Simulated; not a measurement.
# Ga4La2Ni5, PBE: a self-consistent calculation at fixed positions

Program: an electronic-structure code (development build), plane waves with its own PAW datasets. The cell is a known structure type with other elements put in, then strained and with its atoms displaced. It was generated, and needn't be a real material.

## Input

Lengths are in Å, energies in eV and positions fractional. Keys for the starting density, mixing and convergence are left out.

```yaml
crystal:
  lattice:
    - [-0.046247, 5.808082, 0.137241]
    - [5.568693, -2.947912, 0.056021]
    - [0.945341, 2.747664, -6.125866]
  atoms:
    - { symbol: Ga, position: [0.35633, 0.585271, 0.849942] }
    - { symbol: Ga, position: [0.615182, 0.400412, 0.172721] }
    - { symbol: La, position: [0.054149, 0.8039, 0.659507] }
    - { symbol: La, position: [0.91065, 0.202886, 0.370656] }
    - { symbol: Ni, position: [0.454286, 0.273842, 0.882282] }
    - { symbol: Ni, position: [0.046772, 0.7275, 0.128975] }
    - { symbol: Ni, position: [0.552464, 0.716204, 0.122111] }
    - { symbol: Ni, position: [0.944544, 0.275673, 0.86905] }
    - { symbol: Ni, position: [0.514591, 0.486118, 0.499776] }
    - { symbol: Ga, position: [0.470296, 0.061738, 0.144871] }
    - { symbol: Ga, position: [0.558762, 0.959616, 0.869377] }
kpoints:
  mp_grid: { grid: [4, 4, 3], shift: [0.0, 0.5, 0.0] }
magnetization:
  spin_polarized: false
scf:
  occupations: { method: fermi_dirac }
  lower_state_search: "off"
hamiltonian:
  pseudopotentials: { kind: paw }
  xc: pbe
basis:
  ecutwfc: 420
```

## Result

- Free energy: -56827.7733 eV per cell, -5166.1612 eV per atom (its zero depends on the PAW datasets)
- Energy extrapolated to zero smearing: -56827.6582 eV per cell
- Valence electrons: 164
- k-points at the start of the run: 24
- Spin: not polarised

Electrons near each atom are the smooth valence density's integral over a sphere (radii in Å: Ga 1.40, La 1.40, Ni 1.38). The spheres may overlap, only waves up to 11 Å⁻¹ are summed, and the values aren't ionic charges.

| Atom | Electrons |
|---|---|
| Ga 1 | 12.78 |
| Ga 2 | 13.17 |
| La 3 | 8.11 |
| La 4 | 8.11 |
| Ni 5 | 17.68 |
| Ni 6 | 17.62 |
| Ni 7 | 17.70 |
| Ni 8 | 17.82 |
| Ni 9 | 17.52 |
| Ga 10 | 13.55 |
| Ga 11 | 13.44 |

Long-wave Fourier components of the smooth valence density, as its integral over the cell times exp(-iG·r), in electrons:

| h k l | d, Å | Re | Im |
|---|---|---|---|
| 0 0 1 | 6.209 | 48.1 | -0.80 |
| 0 1 0 | 5.498 | -19.9 | -4.01 |
| 1 -1 0 | 4.944 | -0.03 | -3.85 |
| 1 0 1 | 4.760 | -1.74 | 2.11 |
| 1 0 0 | 4.697 | -39.8 | 4.93 |
| 1 -1 1 | 4.591 | -41.6 | 1.83 |
| 0 1 1 | 4.415 | 28.3 | 2.67 |
| 0 1 -1 | 3.871 | -9.65 | 0.73 |
| 1 -1 -1 | 3.405 | -2.66 | 3.71 |
| 1 0 2 | 3.248 | -7.69 | 0.38 |
| 1 0 -1 | 3.188 | -20.2 | -4.83 |
| 1 -2 0 | 3.121 | -26.4 | -1.01 |
| 0 0 2 | 3.105 | 0.71 | 1.80 |
| 1 -1 2 | 3.074 | -18.0 | -2.56 |

This state isn't known to be the ground state.
